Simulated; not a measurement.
# Nb3In6, PBE: a self-consistent calculation at fixed positions

Program: an electronic-structure code (development build), plane waves with its own PAW datasets. The cell is a known structure type with other elements put in, then strained and with its atoms displaced. It was generated, and needn't be a real material.

## Input

Lengths are in Å, energies in eV and positions fractional. Keys for the starting density, mixing and convergence are left out.

```yaml
crystal:
  lattice:
    - [2.758998, 4.767705, 0.009958]
    - [-2.751487, 4.763368, 0.000914]
    - [0.012351, 0.008571, 7.513056]
  atoms:
    - { symbol: Nb, position: [0.484124, 0.505113, 0.489152] }
    - { symbol: Nb, position: [0.449582, 0.047743, 0.833448] }
    - { symbol: Nb, position: [0.034577, 0.484832, 0.145534] }
    - { symbol: In, position: [0.186102, 0.150988, 0.491768] }
    - { symbol: In, position: [0.835517, 0.348607, 0.853287] }
    - { symbol: In, position: [0.65015, 0.208302, 0.18131] }
    - { symbol: In, position: [0.856999, 0.805664, 0.501933] }
    - { symbol: In, position: [0.141043, 0.712246, 0.844938] }
    - { symbol: In, position: [0.359983, 0.827333, 0.158709] }
kpoints:
  mp_grid: { grid: [4, 4, 3], shift: [0.0, 0.0, 0.0] }
magnetization:
  spin_polarized: false
scf:
  occupations: { method: fermi_dirac }
  lower_state_search: "off"
hamiltonian:
  pseudopotentials: { kind: paw }
  xc: pbe
basis:
  ecutwfc: 420
```

## Result

- Free energy: -47241.0963 eV per cell, -5249.0107 eV per atom (its zero depends on the PAW datasets)
- Energy extrapolated to zero smearing: -47240.9328 eV per cell
- Valence electrons: 117
- k-points at the start of the run: 26
- Spin: not polarised

Electrons near each atom are the smooth valence density's integral over a sphere (radii in Å: Nb 1.40, In 1.40). The spheres may overlap, only waves up to 11 Å⁻¹ are summed, and the values aren't ionic charges.

| Atom | Electrons |
|---|---|
| Nb 1 | 11.13 |
| Nb 2 | 11.11 |
| Nb 3 | 11.19 |
| In 4 | 11.55 |
| In 5 | 11.60 |
| In 6 | 11.62 |
| In 7 | 11.52 |
| In 8 | 11.60 |
| In 9 | 11.61 |

Long-wave Fourier components of the smooth valence density, as its integral over the cell times exp(-iG·r), in electrons:

| h k l | d, Å | Re | Im |
|---|---|---|---|
| 0 0 1 | 7.513 | 2.83 | -1.86 |
| 1 0 0 | 4.774 | -0.01 | -6.39 |
| 0 1 0 | 4.767 | -1.72 | -1.47 |
| 1 1 0 | 4.766 | 0.19 | -1.03 |
| 1 0 1 | 4.037 | 1.76 | 4.82 |
| 0 1 -1 | 4.028 | -0.54 | -4.75 |
| 1 1 1 | 4.028 | 1.55 | -4.49 |
| 0 1 1 | 4.022 | -3.78 | 0.49 |
| 1 0 -1 | 4.022 | 0.34 | -5.49 |
| 1 1 -1 | 4.020 | 0.52 | -0.86 |
| 0 0 2 | 3.756 | 4.68 | 3.02 |
| 1 0 2 | 2.958 | 4.50 | 1.90 |
| 1 1 2 | 2.953 | -2.28 | 1.23 |
| 0 1 -2 | 2.953 | -3.46 | 2.50 |

This state isn't known to be the ground state.
